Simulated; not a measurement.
# Ca2Ti2Si2O10, r2SCAN: a self-consistent calculation at fixed positions

Program: an electronic-structure code (development build), plane waves with its own PAW datasets. The cell matches entry 9005929 of the Crystallography Open Database, at 0.975 times its volume per atom.

## Input

Lengths are in Å, energies in eV and positions fractional. Keys for the starting density, mixing and convergence are left out.

```yaml
crystal:
  lattice:
    - [-7.012887, 0.0, 0.0]
    - [-1.31236553, -4.34093799, 2.98979266]
    - [-1.31236553, 4.34093799, 2.98979266]
  atoms:
    - { symbol: Ca, position: [0.75, 0.8308, 0.1692] }
    - { symbol: Ca, position: [0.25, 0.1692, 0.8308] }
    - { symbol: Ti, position: [0.5, 0.5, 0.5] }
    - { symbol: Ti, position: [0.0, 0.5, 0.5] }
    - { symbol: Si, position: [0.25, 0.8181, 0.1819] }
    - { symbol: Si, position: [0.75, 0.1819, 0.8181] }
    - { symbol: O, position: [0.25, 0.4301, 0.5699] }
    - { symbol: O, position: [0.75, 0.5699, 0.4301] }
    - { symbol: O, position: [0.0901, 0.115, 0.2504] }
    - { symbol: O, position: [0.4099, 0.7496, 0.885] }
    - { symbol: O, position: [0.9099, 0.885, 0.7496] }
    - { symbol: O, position: [0.5901, 0.2504, 0.115] }
    - { symbol: O, position: [0.6175, 0.1883, 0.6063] }
    - { symbol: O, position: [0.8825, 0.3937, 0.8117] }
    - { symbol: O, position: [0.3825, 0.8117, 0.3937] }
    - { symbol: O, position: [0.1175, 0.6063, 0.1883] }
kpoints:
  mp_grid: { grid: [3, 4, 4], shift: [0.0, 0.0, 0.0] }
magnetization:
  spin_polarized: false
scf:
  occupations: { method: fermi_dirac }
  lower_state_search: "off"
hamiltonian:
  pseudopotentials: { kind: paw }
  xc: r2scan
basis:
  ecutwfc: 500
```

## Result

- Free energy: -15643.1924 eV per cell, -977.6995 eV per atom (its zero depends on the PAW datasets)
- Energy extrapolated to zero smearing: -15643.1924 eV per cell
- Valence electrons: 112
- k-points at the start of the run: 17
- Spin: not polarised

Electrons near each atom are the smooth valence density's integral over a sphere (radii in Å: Ca 1.40, Ti 1.40, Si 1.40, O 0.95). The spheres may overlap, only waves up to 11 Å⁻¹ are summed, and the values aren't ionic charges.

| Atom | Electrons |
|---|---|
| Ca 1 | 8.52 |
| Ca 2 | 8.52 |
| Ti 3 | 12.03 |
| Ti 4 | 12.03 |
| Si 5 | 7.29 |
| Si 6 | 7.29 |
| O 7 | 5.84 |
| O 8 | 5.84 |
| O 9 | 5.90 |
| O 10 | 5.90 |
| O 11 | 5.90 |
| O 12 | 5.90 |
| O 13 | 5.89 |
| O 14 | 5.89 |
| O 15 | 5.89 |
| O 16 | 5.89 |

Long-wave Fourier components of the smooth valence density, as its integral over the cell times exp(-iG·r), in electrons:

| h k l | d, Å | Re | Im |
|---|---|---|---|
| 0 0 1 | 4.925 | -15.8 | 0.00 |
| 0 1 0 | 4.925 | -15.8 | 0.00 |
| 1 0 1 | 4.738 | 3.00 | 0.00 |
| 1 1 0 | 4.738 | -3.00 | 0.00 |
| 0 1 -1 | 4.341 | 10.1 | 0.00 |
| 1 1 -1 | 3.596 | 0.41 | 0.00 |
| 1 -1 1 | 3.596 | -0.41 | 0.00 |
| 1 0 -1 | 3.402 | 1.45 | 0.00 |
| 1 -1 0 | 3.402 | -1.45 | 0.00 |
| 2 1 0 | 3.221 | -27.5 | 0.00 |
| 2 0 1 | 3.221 | -27.5 | 0.00 |
| 2 0 0 | 3.211 | 1.09 | 0.00 |
| 0 1 1 | 2.990 | 29.2 | 0.00 |
| 2 1 1 | 2.827 | -7.13 | 0.00 |

This state isn't known to be the ground state.
